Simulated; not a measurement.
# BaSGeHAlAg2Ho, PBE: a self-consistent calculation at fixed positions

Program: an electronic-structure code (development build), plane waves with its own PAW datasets. The cell is a stack of two films. It was generated, and needn't be a real material.

## Input

Lengths are in Å, energies in eV and positions fractional. Keys for the starting density, mixing and convergence are left out.

```yaml
crystal:
  lattice:
    - [4.710555, -0.020265, 0.00305]
    - [2.337727, 4.069043, -0.006998]
    - [0.006467, -0.020869, 9.907231]
  atoms:
    - { symbol: Ba, position: [0.725859, 0.570864, 0.388429] }
    - { symbol: S, position: [0.384439, 0.234263, 0.163596] }
    - { symbol: Ge, position: [0.043657, 0.891097, 0.117502] }
    - { symbol: H, position: [0.391778, 0.232232, 0.325938] }
    - { symbol: Al, position: [0.552633, 0.033918, 0.613223] }
    - { symbol: Ag, position: [0.901137, 0.33998, 0.711461] }
    - { symbol: Ag, position: [0.569199, 0.024478, 0.92674] }
    - { symbol: Ho, position: [0.238583, 0.68446, 0.823085] }
kpoints:
  mp_grid: { grid: [5, 5, 2], shift: [0.0, 0.5, 0.0] }
magnetization:
  spin_polarized: false
scf:
  occupations: { method: fermi_dirac }
  lower_state_search: "off"
hamiltonian:
  pseudopotentials: { kind: paw }
  xc: pbe
basis:
  ecutwfc: 420
```

## Result

- Free energy: -38198.0300 eV per cell, -4774.7538 eV per atom (its zero depends on the PAW datasets)
- Energy extrapolated to zero smearing: -38197.6252 eV per cell
- Valence electrons: 93
- k-points at the start of the run: 26
- Spin: not polarised

Electrons near each atom are the smooth valence density's integral over a sphere (radii in Å: Ba 1.40, S 1.32, Ge 1.40, H 0.66, Al 1.40, Ag 1.40, Ho 1.40). The spheres may overlap, only waves up to 11 Å⁻¹ are summed, and the values aren't ionic charges.

| Atom | Electrons |
|---|---|
| Ba 1 | 7.40 |
| S 2 | 5.30 |
| Ge 3 | 12.63 |
| H 4 | 0.63 |
| Al 5 | 1.88 |
| Ag 6 | 18.12 |
| Ag 7 | 18.13 |
| Ho 8 | 19.00 |

Long-wave Fourier components of the smooth valence density, as its integral over the cell times exp(-iG·r), in electrons:

| h k l | d, Å | Re | Im |
|---|---|---|---|
| 0 0 1 | 9.907 | 24.4 | 25.1 |
| 0 0 2 | 4.954 | -15.2 | 8.69 |
| 1 0 0 | 4.095 | 5.11 | -1.37 |
| 0 1 0 | 4.079 | 5.99 | 4.18 |
| 1 1 0 | 4.064 | 6.86 | 3.97 |
| 1 0 1 | 3.788 | -4.76 | -8.31 |
| 1 0 -1 | 3.780 | -7.55 | -12.7 |
| 0 1 -1 | 3.777 | 18.3 | 18.7 |
| 0 1 1 | 3.766 | 23.3 | 0.13 |
| 1 1 -1 | 3.761 | -3.09 | 17.1 |
| 1 1 1 | 3.759 | 9.24 | 25.2 |
| 0 0 3 | 3.302 | -8.71 | -10.5 |
| 1 0 2 | 3.161 | -12.3 | -15.1 |
| 0 1 -2 | 3.155 | 28.6 | 5.83 |

This state isn't known to be the ground state.
